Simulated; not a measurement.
# Te4Th2I4, a composed functional: a self-consistent calculation at fixed positions

Program: an electronic-structure code (development build), plane waves with its own PAW datasets. The cell is strained, with displaced atoms. It was generated, and needn't be a real material.

## Input

Lengths are in Å, energies in eV and positions fractional. Keys for the starting density, mixing and convergence are left out.

```yaml
crystal:
  lattice:
    - [7.449205, -0.034282, -0.007044]
    - [3.756759, -7.132753, 0.045226]
    - [2.73899, 0.036396, -7.095201]
  atoms:
    - { symbol: Te, position: [0.126732, 0.011748, 0.661961] }
    - { symbol: Te, position: [0.869439, 0.015425, 0.345354] }
    - { symbol: Th, position: [0.152593, 0.725609, 0.010541] }
    - { symbol: Th, position: [0.845804, 0.295006, 0.995133] }
    - { symbol: Te, position: [0.667753, 0.013622, 0.094583] }
    - { symbol: Te, position: [0.364767, 0.998227, 0.864877] }
    - { symbol: I, position: [0.44006, 0.572211, 0.247597] }
    - { symbol: I, position: [0.97596, 0.581233, 0.739021] }
    - { symbol: I, position: [0.574909, 0.424405, 0.739239] }
    - { symbol: I, position: [0.017903, 0.404618, 0.275987] }
kpoints:
  mp_grid: { grid: [3, 3, 3], shift: [0.5, 0.5, 0.5] }
magnetization:
  spin_polarized: false
scf:
  occupations: { method: fermi_dirac }
  lower_state_search: "off"
hamiltonian:
  pseudopotentials: { kind: paw }
  xc:
    exchange: { pbe: { weight: 1.0, kappa: 0.767, mu: 0.2577 } }
    correlation: pbe
basis:
  ecutwfc: 420
```

## Result

- Free energy: -84854.3871 eV per cell, -8485.4387 eV per atom (its zero depends on the PAW datasets)
- Energy extrapolated to zero smearing: -84854.3771 eV per cell
- Valence electrons: 156
- k-points at the start of the run: 14
- Spin: not polarised

Electrons near each atom are the smooth valence density's integral over a sphere (radii in Å: Te 1.40, Th 1.40, I 1.40). The spheres may overlap, only waves up to 11 Å⁻¹ are summed, and the values aren't ionic charges.

| Atom | Electrons |
|---|---|
| Te 1 | 14.17 |
| Te 2 | 14.12 |
| Th 3 | 8.53 |
| Th 4 | 8.61 |
| Te 5 | 14.17 |
| Te 6 | 14.14 |
| I 7 | 15.22 |
| I 8 | 15.14 |
| I 9 | 15.18 |
| I 10 | 15.13 |

Long-wave Fourier components of the smooth valence density, as its integral over the cell times exp(-iG·r), in electrons:

| h k l | d, Å | Re | Im |
|---|---|---|---|
| 0 1 0 | 7.115 | -0.27 | -4.72 |
| 0 0 1 | 7.092 | 20.2 | 2.89 |
| 1 1 0 | 6.276 | 19.1 | -2.92 |
| 1 0 0 | 6.209 | 15.7 | 3.77 |
| 1 0 1 | 5.690 | -0.33 | 0.14 |
| 1 1 1 | 5.690 | 11.3 | -1.71 |
| 0 1 -1 | 5.058 | 7.66 | -0.35 |
| 0 1 1 | 4.989 | 3.00 | 4.02 |
| 1 1 -1 | 4.094 | -23.2 | 8.05 |
| 1 0 -1 | 4.057 | -26.1 | 3.63 |
| 1 2 0 | 3.942 | -13.0 | 2.75 |
| 1 -1 0 | 3.893 | -12.7 | 1.21 |
| 1 -1 1 | 3.769 | 31.6 | -1.59 |
| 1 2 1 | 3.769 | 30.2 | 1.55 |

This state isn't known to be the ground state.
